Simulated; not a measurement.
# La4Tl2, r2SCAN: a self-consistent calculation at fixed positions

Program: an electronic-structure code (development build), plane waves with its own PAW datasets. The cell is a known structure type with other elements put in, then strained and with its atoms displaced. It was generated, and needn't be a real material.

## Input

Lengths are in Å, energies in eV and positions fractional. Keys for the starting density, mixing and convergence are left out.

```yaml
crystal:
  lattice:
    - [2.801301, 5.112415, 0.165565]
    - [-2.66579, 5.034178, 0.190284]
    - [-0.031019, 0.25781, 7.087625]
  atoms:
    - { symbol: La, position: [0.989494, 0.008893, 0.993981] }
    - { symbol: La, position: [0.979426, 0.989764, 0.500223] }
    - { symbol: La, position: [0.346615, 0.328434, 0.763327] }
    - { symbol: La, position: [0.674636, 0.655841, 0.252765] }
    - { symbol: Tl, position: [0.35778, 0.317438, 0.257181] }
    - { symbol: Tl, position: [0.660979, 0.674248, 0.765662] }
kpoints:
  mp_grid: { grid: [4, 4, 3], shift: [0.5, 0.5, 0.5] }
magnetization:
  spin_polarized: false
scf:
  occupations: { method: fermi_dirac }
  lower_state_search: "off"
hamiltonian:
  pseudopotentials: { kind: paw }
  xc: r2scan
basis:
  ecutwfc: 500
```

## Result

- Free energy: -47978.2273 eV per cell, -7996.3712 eV per atom (its zero depends on the PAW datasets)
- Energy extrapolated to zero smearing: -47978.0990 eV per cell
- Valence electrons: 70
- k-points at the start of the run: 24
- Spin: not polarised

Electrons near each atom are the smooth valence density's integral over a sphere (radii in Å: La 1.40, Tl 1.40). The spheres may overlap, only waves up to 11 Å⁻¹ are summed, and the values aren't ionic charges.

| Atom | Electrons |
|---|---|
| La 1 | 8.24 |
| La 2 | 8.23 |
| La 3 | 8.24 |
| La 4 | 8.22 |
| Tl 5 | 11.43 |
| Tl 6 | 11.44 |

Long-wave Fourier components of the smooth valence density, as its integral over the cell times exp(-iG·r), in electrons:

| h k l | d, Å | Re | Im |
|---|---|---|---|
| 0 0 1 | 7.074 | 1.20 | 0.28 |
| 1 1 0 | 5.062 | -2.28 | 1.95 |
| 1 0 0 | 4.867 | -4.86 | 2.59 |
| 0 1 0 | 4.754 | -1.94 | -0.55 |
| 1 1 1 | 4.263 | 4.95 | -1.84 |
| 1 0 1 | 4.058 | -4.99 | 0.65 |
| 0 1 1 | 4.026 | -6.54 | 0.26 |
| 1 1 -1 | 3.984 | -5.66 | -1.59 |
| 1 0 -1 | 3.963 | 4.19 | -0.24 |
| 0 1 -1 | 3.870 | 5.71 | -0.36 |
| 0 0 2 | 3.537 | -16.2 | 3.69 |
| 1 1 2 | 3.002 | 18.1 | -0.59 |
| 2 1 0 | 2.908 | 27.9 | -0.33 |
| 0 1 2 | 2.897 | 16.6 | -0.53 |

This state isn't known to be the ground state.
